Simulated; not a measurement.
# SbNi2Gd3O6, a composed functional: a self-consistent calculation at fixed positions

Program: an electronic-structure code (development build), plane waves with its own PAW datasets. The cell is a known structure type with other elements put in, at an estimated volume. It was generated, and needn't be a real material.

## Input

Lengths are in Å, energies in eV and positions fractional. Keys for the starting density, mixing and convergence are left out.

```yaml
crystal:
  lattice:
    - [2.919077, 5.05088, 0.0]
    - [2.919077, -5.05088, 0.0]
    - [1.958048, 0.0, -5.47011]
  atoms:
    - { symbol: Sb, position: [0.0, 0.0, 0.0] }
    - { symbol: Ni, position: [0.3337, 0.6663, 0.0] }
    - { symbol: Ni, position: [0.6663, 0.3337, 0.0] }
    - { symbol: Gd, position: [0.164, 0.836, 0.5] }
    - { symbol: Gd, position: [0.836, 0.164, 0.5] }
    - { symbol: Gd, position: [0.5, 0.5, 0.5] }
    - { symbol: O, position: [0.7632, 0.7632, 0.771] }
    - { symbol: O, position: [0.2368, 0.2368, 0.229] }
    - { symbol: O, position: [0.4083, 0.0873, 0.7717] }
    - { symbol: O, position: [0.9127, 0.5917, 0.2283] }
    - { symbol: O, position: [0.5917, 0.9127, 0.2283] }
    - { symbol: O, position: [0.0873, 0.4083, 0.7717] }
kpoints:
  mp_grid: { grid: [4, 4, 4], shift: [0.5, 0.5, 0.5] }
magnetization:
  spin_polarized: false
scf:
  occupations: { method: methfessel_paxton, width: 0.0295 }
hamiltonian:
  pseudopotentials: { kind: paw }
  xc: { exchange: r2scan, correlation: pbe }
basis:
  ecutwfc: 500
```

## Result

- Free energy: -49615.7432 eV per cell, -4134.6453 eV per atom (its zero depends on the PAW datasets)
- Energy extrapolated to zero smearing: -49615.7429 eV per cell
- Valence electrons: 141
- k-points at the start of the run: 20
- Spin: not polarised

Electrons near each atom are the smooth valence density's integral over a sphere (radii in Å: Sb 1.40, Ni 1.38, Gd 1.40, O 0.95). The spheres may overlap, only waves up to 11 Å⁻¹ are summed, and the values aren't ionic charges.

| Atom | Electrons |
|---|---|
| Sb 1 | 13.05 |
| Ni 2 | 17.16 |
| Ni 3 | 17.16 |
| Gd 4 | 15.99 |
| Gd 5 | 15.99 |
| Gd 6 | 16.00 |
| O 7 | 5.69 |
| O 8 | 5.69 |
| O 9 | 5.67 |
| O 10 | 5.67 |
| O 11 | 5.67 |
| O 12 | 5.67 |

Long-wave Fourier components of the smooth valence density, as its integral over the cell times exp(-iG·r), in electrons:

| h k l | d, Å | Re | Im |
|---|---|---|---|
| 0 0 1 | 5.470 | 5.01 | 0.00 |
| 1 -1 0 | 5.051 | -1.71 | 0.00 |
| 0 1 0 | 4.828 | -2.86 | 0.00 |
| 1 0 0 | 4.828 | -2.86 | 0.00 |
| 0 1 1 | 4.307 | -4.04 | 0.00 |
| 1 0 1 | 4.307 | -4.04 | 0.00 |
| 1 -1 1 | 3.711 | -5.14 | 0.00 |
| 1 -1 -1 | 3.711 | -5.14 | 0.00 |
| 0 1 -1 | 3.183 | -5.75 | 0.00 |
| 1 0 -1 | 3.183 | -5.75 | 0.00 |
| 1 1 1 | 2.875 | 0.12 | 0.00 |
| 1 -2 0 | 2.871 | 5.14 | 0.00 |
| 2 -1 0 | 2.871 | 5.14 | 0.00 |
| 0 1 2 | 2.755 | -5.27 | 0.00 |

This state isn't known to be the ground state.
